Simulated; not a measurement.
# Fe6C4Si6, a composed functional: a self-consistent calculation at fixed positions

Program: an electronic-structure code (development build), plane waves with its own PAW datasets. The cell is a known structure type with other elements put in, at an estimated volume. It was generated, and needn't be a real material.

## Input

Lengths are in Å, energies in eV and positions fractional. Keys for the starting density, mixing and convergence are left out.

```yaml
crystal:
  lattice:
    - [4.396718, 0.0, 0.0]
    - [-1.165302, 5.865344, 0.0]
    - [-1.944757, -1.811803, 6.57153]
  atoms:
    - { symbol: Fe, position: [0.0379, 0.29782, 0.41027] }
    - { symbol: Fe, position: [0.9621, 0.70218, 0.58973] }
    - { symbol: Fe, position: [0.13449, 0.31956, 0.05623] }
    - { symbol: Fe, position: [0.86551, 0.68044, 0.94377] }
    - { symbol: Fe, position: [0.36147, 0.02378, 0.22702] }
    - { symbol: Fe, position: [0.63853, 0.97622, 0.77298] }
    - { symbol: C, position: [0.0633, 0.6522, 0.2757] }
    - { symbol: C, position: [0.9367, 0.3478, 0.7243] }
    - { symbol: C, position: [0.4058, 0.6734, 0.0383] }
    - { symbol: C, position: [0.5942, 0.3266, 0.9617] }
    - { symbol: Si, position: [0.2808, 0.0509, 0.5372] }
    - { symbol: Si, position: [0.7192, 0.9491, 0.4628] }
    - { symbol: Si, position: [0.5428, 0.4147, 0.3476] }
    - { symbol: Si, position: [0.4572, 0.5853, 0.6524] }
    - { symbol: Si, position: [0.8222, 0.0191, 0.1174] }
    - { symbol: Si, position: [0.1778, 0.9809, 0.8826] }
kpoints:
  mp_grid: { grid: [5, 3, 3], shift: [0.5, 0.5, 0.0] }
magnetization:
  spin_polarized: false
scf:
  occupations: { method: fermi_dirac, width: 0.011 }
  lower_state_search: "off"
hamiltonian:
  pseudopotentials: { kind: paw }
  xc:
    exchange: { pbe: { weight: 1.0, kappa: 0.478, mu: 0.1585 } }
    correlation: { pbe: { weight: 1.0, beta: 0.0705 } }
basis:
  ecutwfc: 420
```

## Result

- Free energy: -31439.3909 eV per cell, -1964.9619 eV per atom (its zero depends on the PAW datasets)
- Energy extrapolated to zero smearing: -31439.3875 eV per cell
- Valence electrons: 136
- k-points at the start of the run: 23
- Spin: not polarised

Electrons near each atom are the smooth valence density's integral over a sphere (radii in Å: Fe 1.40, C 1.06, Si 1.40). The spheres may overlap, only waves up to 11 Å⁻¹ are summed, and the values aren't ionic charges.

| Atom | Electrons |
|---|---|
| Fe 1 | 16.62 |
| Fe 2 | 16.62 |
| Fe 3 | 16.42 |
| Fe 4 | 16.42 |
| Fe 5 | 16.80 |
| Fe 6 | 16.80 |
| C 7 | 3.26 |
| C 8 | 3.26 |
| C 9 | 3.32 |
| C 10 | 3.32 |
| Si 11 | 4.23 |
| Si 12 | 4.23 |
| Si 13 | 3.99 |
| Si 14 | 3.99 |
| Si 15 | 4.32 |
| Si 16 | 4.32 |

Long-wave Fourier components of the smooth valence density, as its integral over the cell times exp(-iG·r), in electrons:

| h k l | d, Å | Re | Im |
|---|---|---|---|
| 0 0 1 | 6.572 | 7.76 | 0.00 |
| 0 1 0 | 5.654 | 6.88 | 0.00 |
| 0 1 -1 | 4.992 | 22.0 | 0.00 |
| 1 0 -1 | 4.116 | 20.1 | 0.00 |
| 1 0 0 | 4.078 | 23.8 | 0.00 |
| 1 -1 0 | 3.821 | -5.97 | 0.00 |
| 0 1 1 | 3.814 | -22.0 | 0.00 |
| 1 -1 -1 | 3.499 | 8.54 | 0.00 |
| 0 0 2 | 3.286 | 6.99 | 0.00 |
| 0 1 -2 | 3.240 | -36.5 | 0.00 |
| 1 1 -1 | 3.180 | 13.7 | 0.00 |
| 1 -1 1 | 3.137 | 7.23 | 0.00 |
| 1 0 -2 | 3.098 | 40.6 | 0.00 |
| 1 0 1 | 3.049 | -35.3 | 0.00 |

This state isn't known to be the ground state.
